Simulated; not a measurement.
# Pd4Dy4Ge4, PBE +U: a self-consistent calculation at fixed positions

Program: an electronic-structure code (development build), plane waves with its own PAW datasets. The cell is a known structure type with other elements put in, then strained and with its atoms displaced. It was generated, and needn't be a real material.

## Input

Lengths are in Å, energies in eV and positions fractional. Keys for the starting density, mixing and convergence are left out.

```yaml
crystal:
  lattice:
    - [2.120215, 3.715652, -0.012882]
    - [-2.238973, 3.784217, 0.014392]
    - [-0.096961, 0.003098, 15.288206]
  atoms:
    - { symbol: Pd, position: [0.354199, 0.339886, 0.154782] }
    - { symbol: Pd, position: [0.640167, 0.662355, 0.655024] }
    - { symbol: Pd, position: [0.30034, 0.318177, 0.342222] }
    - { symbol: Pd, position: [0.656994, 0.6881, 0.861415] }
    - { symbol: Dy, position: [0.013976, 0.951778, 0.009348] }
    - { symbol: Dy, position: [0.05154, 0.983078, 0.487357] }
    - { symbol: Ge, position: [0.305533, 0.331737, 0.610163] }
    - { symbol: Ge, position: [0.702762, 0.647694, 0.112321] }
    - { symbol: Ge, position: [0.318566, 0.349578, 0.890076] }
    - { symbol: Ge, position: [0.642451, 0.671767, 0.395409] }
    - { symbol: Dy, position: [0.010913, 0.011099, 0.26363] }
    - { symbol: Dy, position: [0.990003, 0.982194, 0.75544] }
kpoints:
  mp_grid: { grid: [5, 5, 2], shift: [0.0, 0.0, 0.5] }
magnetization:
  spin_polarized: false
scf:
  occupations: { method: fermi_dirac }
hamiltonian:
  pseudopotentials: { kind: paw }
  xc: pbe
  hubbard:
    projectors: all-electron-ortho-atomic
    sites:
      - { species: Dy, l: f, u_eff: 5.05 }
      - { species: Pd, l: d, u_eff: 2.77 }
basis:
  ecutwfc: 420
```

## Result

- Free energy: -87475.3883 eV per cell, -7289.6157 eV per atom (its zero depends on the PAW datasets)
- Energy extrapolated to zero smearing: -87475.2075 eV per cell
- Valence electrons: 208
- k-points at the start of the run: 25
- Spin: not polarised

Electrons near each atom are the smooth valence density's integral over a sphere (radii in Å: Pd 1.40, Dy 1.40, Ge 1.40). The spheres may overlap, only waves up to 11 Å⁻¹ are summed, and the values aren't ionic charges.

| Atom | Electrons |
|---|---|
| Pd 1 | 17.45 |
| Pd 2 | 17.42 |
| Pd 3 | 17.56 |
| Pd 4 | 17.48 |
| Dy 5 | 17.95 |
| Dy 6 | 18.02 |
| Ge 7 | 12.89 |
| Ge 8 | 12.99 |
| Ge 9 | 13.01 |
| Ge 10 | 13.08 |
| Dy 11 | 18.07 |
| Dy 12 | 17.96 |

Eigenvalues of the Hubbard occupation matrices (for one spin):

- Pd 1 4d: 0.92 0.92 0.94 0.95 0.96
- Pd 2 4d: 0.92 0.93 0.94 0.95 0.95
- Pd 3 4d: 0.92 0.93 0.94 0.95 0.95
- Pd 4 4d: 0.92 0.92 0.93 0.95 0.95
- Dy 5 4f: 0.00 0.00 0.95 0.98 0.99 0.99 1.00
- Dy 6 4f: 0.00 0.00 0.96 0.97 0.98 0.99 1.00
- Dy 11 4f: 0.00 0.01 0.92 0.98 0.99 0.99 1.00
- Dy 12 4f: 0.00 0.00 0.93 0.98 0.99 0.99 1.00

Long-wave Fourier components of the smooth valence density, as its integral over the cell times exp(-iG·r), in electrons:

| h k l | d, Å | Re | Im |
|---|---|---|---|
| 0 0 1 | 15.287 | 0.34 | -3.68 |
| 0 0 2 | 7.644 | -11.6 | 5.57 |
| 0 0 3 | 5.096 | 3.12 | -2.48 |
| 0 0 4 | 3.822 | -25.6 | 0.29 |
| 0 1 0 | 3.820 | 9.12 | 6.99 |
| 1 1 0 | 3.748 | 7.53 | -2.74 |
| 1 0 0 | 3.717 | 10.6 | -9.06 |
| 0 1 1 | 3.716 | -21.4 | 3.18 |
| 0 1 -1 | 3.696 | 14.7 | 5.50 |
| 1 1 1 | 3.641 | 9.07 | 10.3 |
| 1 1 -1 | 3.641 | -10.1 | 11.1 |
| 1 0 -1 | 3.620 | 14.4 | 10.6 |
| 1 0 1 | 3.603 | -14.3 | 3.79 |
| 0 1 2 | 3.432 | 1.09 | 15.3 |

This state isn't known to be the ground state.
